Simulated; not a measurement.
# Cd2Na2O4Br4, PBE with spin-orbit coupling: a self-consistent calculation at fixed positions

Program: an electronic-structure code (development build), plane waves with its own PAW datasets. The cell is a known structure type with other elements put in, then strained and with its atoms displaced. It was generated, and needn't be a real material.

## Input

Lengths are in Å, energies in eV and positions fractional. Keys for the starting density, mixing and convergence are left out.

```yaml
crystal:
  lattice:
    - [3.859337, 3.904877, -0.078967]
    - [3.803089, -3.851295, -0.031455]
    - [0.11714, 0.048014, -8.050511]
  atoms:
    - { symbol: Cd, position: [0.51811, 0.466767, 0.739976] }
    - { symbol: Cd, position: [0.478923, 0.553176, 0.257739] }
    - { symbol: Na, position: [0.030874, 0.998055, 0.012782] }
    - { symbol: Na, position: [0.016779, 0.023112, 0.485361] }
    - { symbol: O, position: [0.683997, 0.319721, 0.945569] }
    - { symbol: O, position: [0.298836, 0.655451, 0.440653] }
    - { symbol: O, position: [0.301848, 0.695452, 0.052818] }
    - { symbol: O, position: [0.698569, 0.323699, 0.548261] }
    - { symbol: Br, position: [0.236368, 0.187063, 0.742254] }
    - { symbol: Br, position: [0.746601, 0.829055, 0.261094] }
    - { symbol: Br, position: [0.162115, 0.218375, 0.270545] }
    - { symbol: Br, position: [0.794452, 0.761178, 0.745162] }
kpoints:
  mp_grid: { grid: [4, 4, 3], shift: [0.5, 0.0, 0.5] }
magnetization:
  noncollinear: true
  spin_orbit: true
scf:
  occupations: { method: fermi_dirac }
hamiltonian:
  pseudopotentials: { kind: paw_fr }
  xc: pbe
basis:
  ecutwfc: 420
```

## Result

- Free energy: -32875.5805 eV per cell, -2739.6317 eV per atom (its zero depends on the PAW datasets)
- Energy extrapolated to zero smearing: -32875.2640 eV per cell
- Valence electrons: 110
- k-points at the start of the run: 24
- Spin: spinor wavefunctions, with every site's spin moment under 0.01 μB

Electrons near each atom are the smooth valence density's integral over a sphere (radii in Å: Cd 1.40, Na 1.40, O 0.95, Br 1.40). The spheres may overlap, only waves up to 11 Å⁻¹ are summed, and the values aren't ionic charges.

| Atom | Electrons |
|---|---|
| Cd 1 | 19.51 |
| Cd 2 | 19.55 |
| Na 3 | 8.51 |
| Na 4 | 8.82 |
| O 5 | 5.35 |
| O 6 | 5.49 |
| O 7 | 5.38 |
| O 8 | 5.41 |
| Br 9 | 6.37 |
| Br 10 | 6.49 |
| Br 11 | 6.20 |
| Br 12 | 6.26 |

Long-wave Fourier components of the smooth valence density, as its integral over the cell times exp(-iG·r), in electrons:

| h k l | d, Å | Re | Im |
|---|---|---|---|
| 0 0 1 | 8.048 | -3.76 | -1.75 |
| 1 0 0 | 5.488 | -21.5 | -2.33 |
| 0 1 0 | 5.412 | -21.2 | 0.70 |
| 1 0 1 | 4.597 | -9.18 | -2.81 |
| 0 1 1 | 4.516 | 16.8 | -0.50 |
| 1 0 -1 | 4.474 | 10.7 | 1.41 |
| 0 1 -1 | 4.466 | -11.4 | 4.84 |
| 0 0 2 | 4.024 | -17.1 | 1.37 |
| 1 -1 0 | 3.878 | 43.8 | 1.92 |
| 1 1 0 | 3.830 | 49.9 | -5.51 |
| 1 -1 1 | 3.509 | 17.4 | -2.52 |
| 1 1 1 | 3.498 | -4.66 | -1.84 |
| 1 -1 -1 | 3.477 | -23.5 | -3.08 |
| 1 1 -1 | 3.420 | 3.69 | 2.04 |

A later search on this cell and these settings reached a state 70 meV per atom lower, so the state above isn't the ground state.
